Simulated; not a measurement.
# Sc2Ag2Ba2, PBE: a self-consistent calculation at fixed positions

Program: an electronic-structure code (development build), plane waves with its own PAW datasets. The cell is a known structure type with other elements put in, at an estimated volume. It was generated, and needn't be a real material.

## Input

Lengths are in Å, energies in eV and positions fractional. Keys for the starting density, mixing and convergence are left out.

```yaml
crystal:
  lattice:
    - [4.656325, 0.0, 0.0]
    - [-2.328163, 4.032501, 0.0]
    - [0.0, 0.0, 8.979551]
  atoms:
    - { symbol: Sc, position: [0.3333, 0.6667, 0.25] }
    - { symbol: Sc, position: [0.6666, 0.3333, 0.75] }
    - { symbol: Ag, position: [0.3333, 0.6667, 0.75] }
    - { symbol: Ag, position: [0.6666, 0.3333, 0.25] }
    - { symbol: Ba, position: [0.0, 0.0, 0.0] }
    - { symbol: Ba, position: [0.0, 0.0, 0.5] }
kpoints:
  mp_grid: { grid: [5, 5, 2], shift: [0.0, 0.0, 0.5] }
magnetization:
  spin_polarized: false
scf:
  occupations: { method: fermi_dirac }
  lower_state_search: "off"
hamiltonian:
  pseudopotentials: { kind: paw }
  xc: pbe
basis:
  ecutwfc: 420
```

## Result

- Free energy: -31350.5025 eV per cell, -5225.0837 eV per atom (its zero depends on the PAW datasets)
- Energy extrapolated to zero smearing: -31350.3671 eV per cell
- Valence electrons: 80
- k-points at the start of the run: 9
- Spin: not polarised

Electrons near each atom are the smooth valence density's integral over a sphere (radii in Å: Sc 1.40, Ag 1.40, Ba 1.40). The spheres may overlap, only waves up to 11 Å⁻¹ are summed, and the values aren't ionic charges.

| Atom | Electrons |
|---|---|
| Sc 1 | 9.59 |
| Sc 2 | 9.59 |
| Ag 3 | 18.21 |
| Ag 4 | 18.21 |
| Ba 5 | 7.44 |
| Ba 6 | 7.44 |

Long-wave Fourier components of the smooth valence density, as its integral over the cell times exp(-iG·r), in electrons:

| h k l | d, Å | Re | Im |
|---|---|---|---|
| 0 0 2 | 4.490 | -36.0 | 0.00 |
| 0 1 0 | 4.032 | -12.2 | 0.00 |
| 1 0 0 | 4.032 | -12.2 | -0.01 |
| 1 -1 0 | 4.032 | -12.2 | -0.01 |
| 0 1 1 | 3.679 | -12.2 | 0.00 |
| 0 1 -1 | 3.679 | 12.2 | 0.00 |
| 1 0 1 | 3.679 | 12.2 | 0.00 |
| 1 0 -1 | 3.679 | -12.2 | 0.00 |
| 1 -1 1 | 3.679 | -12.2 | 0.00 |
| 1 -1 -1 | 3.679 | 12.2 | 0.00 |
| 0 1 2 | 3.000 | 25.6 | 0.00 |
| 0 1 -2 | 3.000 | 25.6 | 0.00 |
| 1 0 2 | 3.000 | 25.6 | 0.01 |
| 1 0 -2 | 3.000 | 25.6 | 0.01 |

This state isn't known to be the ground state.
